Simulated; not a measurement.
# Rb4Cu2Er2, PBE: a self-consistent calculation at fixed positions

Program: an electronic-structure code (development build), plane waves with its own PAW datasets. The cell is a known structure type with other elements put in, at an estimated volume. It was generated, and needn't be a real material.

## Input

Lengths are in Å, energies in eV and positions fractional. Keys for the starting density, mixing and convergence are left out.

```yaml
crystal:
  lattice:
    - [3.97571258, 5.97113215, 0.0]
    - [3.97571258, -5.97113215, 0.0]
    - [0.0, 0.0, -5.00927466]
  atoms:
    - { symbol: Rb, position: [0.61563, 0.80977, 0.75], spin: 0.0 }
    - { symbol: Rb, position: [0.38437, 0.19023, 0.25], spin: 0.0 }
    - { symbol: Rb, position: [0.80977, 0.61563, 0.25], spin: 0.0 }
    - { symbol: Rb, position: [0.19023, 0.38437, 0.75], spin: 0.0 }
    - { symbol: Cu, position: [0.6747, 0.3253, 0.75], spin: 1.0 }
    - { symbol: Cu, position: [0.3253, 0.6747, 0.25], spin: 1.0 }
    - { symbol: Er, position: [0.13117, 0.86883, 0.75], spin: 3.0 }
    - { symbol: Er, position: [0.86883, 0.13117, 0.25], spin: 3.0 }
kpoints:
  mp_grid: { grid: [3, 3, 4], shift: [0.0, 0.0, 0.5] }
magnetization:
  spin_polarized: true
scf:
  occupations: { method: cold, width: 0.1822 }
hamiltonian:
  pseudopotentials: { kind: paw }
  xc: pbe
basis:
  ecutwfc: 420
```

## Result

- Free energy: -50487.3712 eV per cell, -6310.9214 eV per atom (its zero depends on the PAW datasets)
- Energy extrapolated to zero smearing: -50487.3170 eV per cell
- Valence electrons: 118
- k-points at the start of the run: 8
- Spin: collinear
- Total spin moment of the cell: about 5.0 μB

Electrons near each atom are the smooth valence density's integral over a sphere (radii in Å: Rb 1.40, Cu 1.40, Er 1.40). The spheres may overlap, only waves up to 11 Å⁻¹ are summed, and the values aren't ionic charges. The spin moments are the program's own, from other spheres that don't overlap.

| Atom | Electrons | Spin moment, μB |
|---|---|---|
| Rb 1 | 7.57 | 0.01 |
| Rb 2 | 7.57 | 0.01 |
| Rb 3 | 7.57 | 0.01 |
| Rb 4 | 7.57 | 0.01 |
| Cu 5 | 18.27 | 0.00 |
| Cu 6 | 18.27 | 0.00 |
| Er 7 | 19.92 | 2.37 |
| Er 8 | 19.92 | 2.37 |

Long-wave Fourier components of the smooth valence density, as its integral over the cell times exp(-iG·r), in electrons:

| h k l | d, Å | Re | Im |
|---|---|---|---|
| 0 1 0 | 6.619 | 4.88 | 0.00 |
| 1 0 0 | 6.619 | 4.88 | 0.00 |
| 1 -1 0 | 5.971 | -13.9 | 0.00 |
| 0 1 1 | 3.994 | 1.33 | 0.00 |
| 0 1 -1 | 3.994 | -1.33 | 0.00 |
| 1 0 1 | 3.994 | -1.33 | 0.00 |
| 1 0 -1 | 3.994 | 1.33 | 0.00 |
| 1 1 0 | 3.976 | 46.5 | 0.00 |
| 1 -1 1 | 3.838 | 39.0 | 0.00 |
| 1 -1 -1 | 3.838 | -39.0 | 0.00 |
| 1 -2 0 | 3.560 | 7.17 | 0.00 |
| 2 -1 0 | 3.560 | 7.17 | 0.00 |
| 0 2 0 | 3.309 | -25.7 | 0.00 |
| 2 0 0 | 3.309 | -25.7 | 0.00 |

This state isn't known to be the ground state. An open f shell has many self-consistent states, and a run often ends in a higher one.
